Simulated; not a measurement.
# Ni4Si2, a composed functional: a self-consistent calculation at fixed positions

Program: an electronic-structure code (development build), plane waves with its own PAW datasets. The cell is a known structure type with other elements put in, at an estimated volume. It was generated, and needn't be a real material.

## Input

Lengths are in Å, energies in eV and positions fractional. Keys for the starting density, mixing and convergence are left out.

```yaml
crystal:
  lattice:
    - [2.0741, 3.592444, 0.0]
    - [-2.0741, 3.592444, 0.0]
    - [0.0, 0.0, 5.176503]
  atoms:
    - { symbol: Ni, position: [0.3333, 0.3334, 0.75] }
    - { symbol: Ni, position: [0.6666, 0.6667, 0.25] }
    - { symbol: Si, position: [0.3333, 0.3334, 0.25] }
    - { symbol: Si, position: [0.6666, 0.6667, 0.75] }
    - { symbol: Ni, position: [0.0, 0.0, 0.0] }
    - { symbol: Ni, position: [0.0, 0.0, 0.5] }
kpoints:
  mp_grid: { grid: [5, 5, 4], shift: [0.0, 0.0, 0.5] }
magnetization:
  spin_polarized: false
scf:
  occupations: { method: fermi_dirac }
  lower_state_search: "off"
hamiltonian:
  pseudopotentials: { kind: paw }
  xc:
    exchange: { pbe: { weight: 1.0, kappa: 0.484, mu: 0.1125 } }
    correlation: pbe
basis:
  ecutwfc: 420
```

## Result

- Free energy: -24407.7189 eV per cell, -4067.9532 eV per atom (its zero depends on the PAW datasets)
- Energy extrapolated to zero smearing: -24407.6541 eV per cell
- Valence electrons: 80
- k-points at the start of the run: 18
- Spin: not polarised

Electrons near each atom are the smooth valence density's integral over a sphere (radii in Å: Ni 1.38, Si 1.40). The spheres may overlap, only waves up to 11 Å⁻¹ are summed, and the values aren't ionic charges.

| Atom | Electrons |
|---|---|
| Ni 1 | 17.78 |
| Ni 2 | 17.78 |
| Si 3 | 3.40 |
| Si 4 | 3.40 |
| Ni 5 | 17.62 |
| Ni 6 | 17.62 |

Long-wave Fourier components of the smooth valence density, as its integral over the cell times exp(-iG·r), in electrons:

| h k l | d, Å | Re | Im |
|---|---|---|---|
| 0 1 0 | 3.592 | 13.1 | 0.01 |
| 1 0 0 | 3.592 | 13.1 | -0.01 |
| 1 1 0 | 3.592 | 13.1 | 0.00 |
| 0 1 1 | 2.951 | 21.7 | -0.01 |
| 0 1 -1 | 2.951 | -21.7 | 0.01 |
| 1 0 1 | 2.951 | 21.7 | 0.01 |
| 1 0 -1 | 2.951 | -21.7 | -0.01 |
| 1 1 1 | 2.951 | -21.7 | 0.00 |
| 1 1 -1 | 2.951 | 21.7 | 0.00 |
| 0 0 2 | 2.588 | -1.19 | 0.00 |
| 0 1 2 | 2.100 | 32.7 | 0.00 |
| 0 1 -2 | 2.100 | 32.7 | 0.00 |
| 1 0 2 | 2.100 | 32.7 | 0.00 |
| 1 0 -2 | 2.100 | 32.7 | 0.00 |

This state isn't known to be the ground state.
